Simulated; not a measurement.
# TmHg, PBE: a self-consistent calculation at fixed positions

Program: an electronic-structure code (development build), plane waves with its own PAW datasets. The cell is a slab in vacuum. It was generated, and needn't be a real material.

## Input

Lengths are in Å, energies in eV and positions fractional. Keys for the starting density, mixing and convergence are left out.

```yaml
crystal:
  lattice:
    - [3.643392, 0.0, 0.0]
    - [-0.175422, -3.643045, 0.0]
    - [0.0, 0.0, 18.73313465]
  symmetry: { detect: false, time_reversal: true }
  atoms:
    - { symbol: Tm, position: [0.536286, 0.417019, 0.54625853], spin: 2.0 }
    - { symbol: Hg, position: [0.988662, 0.911204, 0.45374147] }
kpoints:
  mp_grid: { grid: [5, 5, 1], shift: [0.5, 0.0, 0.0] }
magnetization:
  spin_polarized: true
scf:
  occupations: { method: fermi_dirac }
  lower_state_search: "off"
hamiltonian:
  pseudopotentials: { kind: paw }
  xc: pbe
efield:
  axis: 3
  dipole_correction: true
  amplitude: -0.102
basis:
  ecutwfc: 420
```

## Result

- Free energy: -26724.7361 eV per cell, -13362.3681 eV per atom (its zero depends on the PAW datasets)
- Energy extrapolated to zero smearing: -26724.6059 eV per cell
- Valence electrons: 43
- k-points at the start of the run: 13
- Spin: collinear
- Total spin moment of the cell: about 1.1 μB

Electrons near each atom are the smooth valence density's integral over a sphere (radii in Å: Tm 1.40, Hg 1.40). The spheres may overlap, only waves up to 11 Å⁻¹ are summed, and the values aren't ionic charges. The spin moments are the program's own, from other spheres that don't overlap.

| Atom | Electrons | Spin moment, μB |
|---|---|---|
| Tm 1 | 20.83 | 1.18 |
| Hg 2 | 18.59 | -0.01 |

Long-wave Fourier components of the smooth valence density, as the integral over the cell of the density times exp(-iG·r), in electrons:

| h k l | d, Å | Re | Im |
|---|---|---|---|
| 0 0 1 | 18.733 | -40.6 | 0.84 |
| 0 0 2 | 9.367 | 34.1 | -1.55 |
| 0 0 3 | 6.244 | -24.7 | 2.13 |
| 0 0 4 | 4.683 | 14.2 | -2.63 |
| 0 0 5 | 3.747 | -3.92 | 3.02 |
| 0 1 0 | 3.643 | -2.83 | -1.02 |
| 1 0 0 | 3.639 | -2.52 | 4.94 |
| 0 1 1 | 3.576 | 7.31 | -6.65 |
| 0 1 -1 | 3.576 | -1.82 | 8.64 |
| 1 0 1 | 3.572 | 1.65 | -13.5 |
| 1 0 -1 | 3.572 | 3.26 | 4.08 |
| 0 1 2 | 3.395 | -11.0 | 13.4 |
| 0 1 -2 | 3.395 | 6.07 | -15.2 |
| 1 0 2 | 3.392 | -0.71 | 20.4 |

This state isn't known to be the ground state. An open f shell has many self-consistent states, and a run often ends in a higher one.
